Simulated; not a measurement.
# Ba2Ag4S4, PBEsol: a self-consistent calculation at fixed positions

Program: an electronic-structure code (development build), plane waves with its own PAW datasets. The cell is a known structure type with other elements put in, at an estimated volume. It was generated, and needn't be a real material.

## Input

Lengths are in Å, energies in eV and positions fractional. Keys for the starting density, mixing and convergence are left out.

```yaml
crystal:
  lattice:
    - [0.0, 6.509883, 0.0]
    - [6.509883, 0.0, 0.0]
    - [3.254942, 3.254942, -6.513836]
  atoms:
    - { symbol: Ba, position: [0.375, 0.625, 0.75] }
    - { symbol: Ba, position: [0.625, 0.375, 0.25] }
    - { symbol: Ag, position: [0.0, 0.5, 0.5] }
    - { symbol: Ag, position: [0.5, 0.0, 0.0] }
    - { symbol: Ag, position: [0.0, 0.0, 0.5] }
    - { symbol: Ag, position: [0.0, 0.0, 0.0] }
    - { symbol: S, position: [0.1303, 0.3803, 0.2394] }
    - { symbol: S, position: [0.3803, 0.1303, 0.7394] }
    - { symbol: S, position: [0.8697, 0.6197, 0.7606] }
    - { symbol: S, position: [0.6197, 0.8697, 0.2606] }
kpoints:
  mp_grid: { grid: [3, 3, 3], shift: [0.0, 0.0, 0.5] }
magnetization:
  spin_polarized: false
scf:
  occupations: { method: methfessel_paxton, width: 0.0539 }
  lower_state_search: "off"
hamiltonian:
  pseudopotentials: { kind: paw }
  xc: pbesol
basis:
  ecutwfc: 420
```

## Result

- Free energy: -45362.6398 eV per cell, -4536.2640 eV per atom (its zero depends on the PAW datasets)
- Energy extrapolated to zero smearing: -45362.6398 eV per cell
- Valence electrons: 120
- k-points at the start of the run: 6
- Spin: not polarised

Electrons near each atom are the smooth valence density's integral over a sphere (radii in Å: Ba 1.40, Ag 1.40, S 1.32). The spheres may overlap, only waves up to 11 Å⁻¹ are summed, and the values aren't ionic charges.

| Atom | Electrons |
|---|---|
| Ba 1 | 7.33 |
| Ba 2 | 7.33 |
| Ag 3 | 18.11 |
| Ag 4 | 18.11 |
| Ag 5 | 18.11 |
| Ag 6 | 18.11 |
| S 7 | 5.39 |
| S 8 | 5.39 |
| S 9 | 5.39 |
| S 10 | 5.39 |

Long-wave Fourier components of the smooth valence density, as the integral over the cell of the density times exp(-iG·r), in electrons:

| h k l | d, Å | Re | Im |
|---|---|---|---|
| 0 1 0 | 5.823 | 23.2 | 0.00 |
| 1 0 0 | 5.823 | 23.2 | 0.00 |
| 0 1 1 | 5.823 | 23.2 | 0.00 |
| 1 0 1 | 5.823 | -23.2 | 0.00 |
| 1 1 0 | 3.759 | -4.81 | 0.00 |
| 1 -1 1 | 3.759 | 4.81 | 0.00 |
| 1 -1 -1 | 3.759 | -4.81 | 0.00 |
| 1 1 2 | 3.759 | 4.81 | 0.00 |
| 0 1 -1 | 3.613 | 33.7 | 0.00 |
| 1 0 2 | 3.613 | 33.7 | 0.00 |
| 1 0 -1 | 3.613 | -33.7 | 0.00 |
| 0 1 2 | 3.613 | 33.7 | 0.00 |
| 0 0 2 | 3.257 | 33.3 | 0.00 |
| 0 2 1 | 3.255 | 19.8 | 0.00 |

This state isn't known to be the ground state.
